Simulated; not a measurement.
# V2F10Ca2, r2SCAN: a self-consistent calculation at fixed positions

Program: an electronic-structure code (development build), plane waves with its own PAW datasets. The cell is a known structure type with other elements put in, at an estimated volume. It was generated, and needn't be a real material.

## Input

Lengths are in Å, energies in eV and positions fractional. Keys for the starting density, mixing and convergence are left out.

```yaml
crystal:
  lattice:
    - [2.90408187, 3.30705882, 3.48298167]
    - [2.90408187, -3.30705882, 3.48298167]
    - [3.27199814, 0.0, -6.96596334]
  atoms:
    - { symbol: V, position: [0.0, 0.0, 0.0] }
    - { symbol: V, position: [0.0, 0.0, 0.5] }
    - { symbol: F, position: [0.9096, 0.0904, 0.75] }
    - { symbol: F, position: [0.0904, 0.9096, 0.25] }
    - { symbol: F, position: [0.7118, 0.3104, 0.4691] }
    - { symbol: F, position: [0.6896, 0.2882, 0.0309] }
    - { symbol: F, position: [0.2882, 0.6896, 0.5309] }
    - { symbol: F, position: [0.3104, 0.7118, 0.9691] }
    - { symbol: F, position: [0.7505, 0.7917, 0.3818] }
    - { symbol: F, position: [0.2083, 0.2495, 0.1182] }
    - { symbol: F, position: [0.2495, 0.2083, 0.6182] }
    - { symbol: F, position: [0.7917, 0.7505, 0.8818] }
    - { symbol: Ca, position: [0.5418, 0.4582, 0.75] }
    - { symbol: Ca, position: [0.4582, 0.5418, 0.25] }
kpoints:
  mp_grid: { grid: [4, 4, 3], shift: [0.0, 0.0, 0.5] }
magnetization:
  spin_polarized: false
scf:
  occupations: { method: fermi_dirac, width: 0.0635 }
  lower_state_search: "off"
hamiltonian:
  pseudopotentials: { kind: paw }
  xc: r2scan
basis:
  ecutwfc: 500
```

## Result

- Free energy: -17594.4607 eV per cell, -1256.7472 eV per atom (its zero depends on the PAW datasets)
- Energy extrapolated to zero smearing: -17594.3281 eV per cell
- Valence electrons: 116
- k-points at the start of the run: 17
- Spin: not polarised

Electrons near each atom are the smooth valence density's integral over a sphere (radii in Å: V 1.40, F 0.96, Ca 1.40). The spheres may overlap, only waves up to 11 Å⁻¹ are summed, and the values aren't ionic charges.

| Atom | Electrons |
|---|---|
| V 1 | 12.72 |
| V 2 | 12.72 |
| F 3 | 6.77 |
| F 4 | 6.77 |
| F 5 | 6.76 |
| F 6 | 6.76 |
| F 7 | 6.76 |
| F 8 | 6.76 |
| F 9 | 6.76 |
| F 10 | 6.76 |
| F 11 | 6.76 |
| F 12 | 6.76 |
| Ca 13 | 8.47 |
| Ca 14 | 8.47 |

Long-wave Fourier components of the smooth valence density, as its integral over the cell times exp(-iG·r), in electrons:

| h k l | d, Å | Re | Im |
|---|---|---|---|
| 0 1 0 | 5.153 | 12.8 | 0.00 |
| 1 0 0 | 5.153 | 12.8 | 0.00 |
| 0 1 -1 | 4.796 | -6.47 | 0.00 |
| 1 0 -1 | 4.796 | 6.47 | 0.00 |
| 1 1 0 | 4.109 | 46.2 | 0.00 |
| 0 1 1 | 3.702 | 4.45 | 0.00 |
| 1 0 1 | 3.702 | -4.45 | 0.00 |
| 0 0 2 | 3.487 | 17.5 | 0.00 |
| 1 1 -2 | 3.483 | 18.3 | 0.00 |
| 0 1 -2 | 3.326 | 35.9 | 0.00 |
| 1 0 -2 | 3.326 | 35.9 | 0.00 |
| 1 -1 0 | 3.307 | 36.1 | 0.00 |
| 1 -1 1 | 2.988 | -3.03 | 0.00 |
| 1 -1 -1 | 2.988 | 3.03 | 0.00 |

This state isn't known to be the ground state.
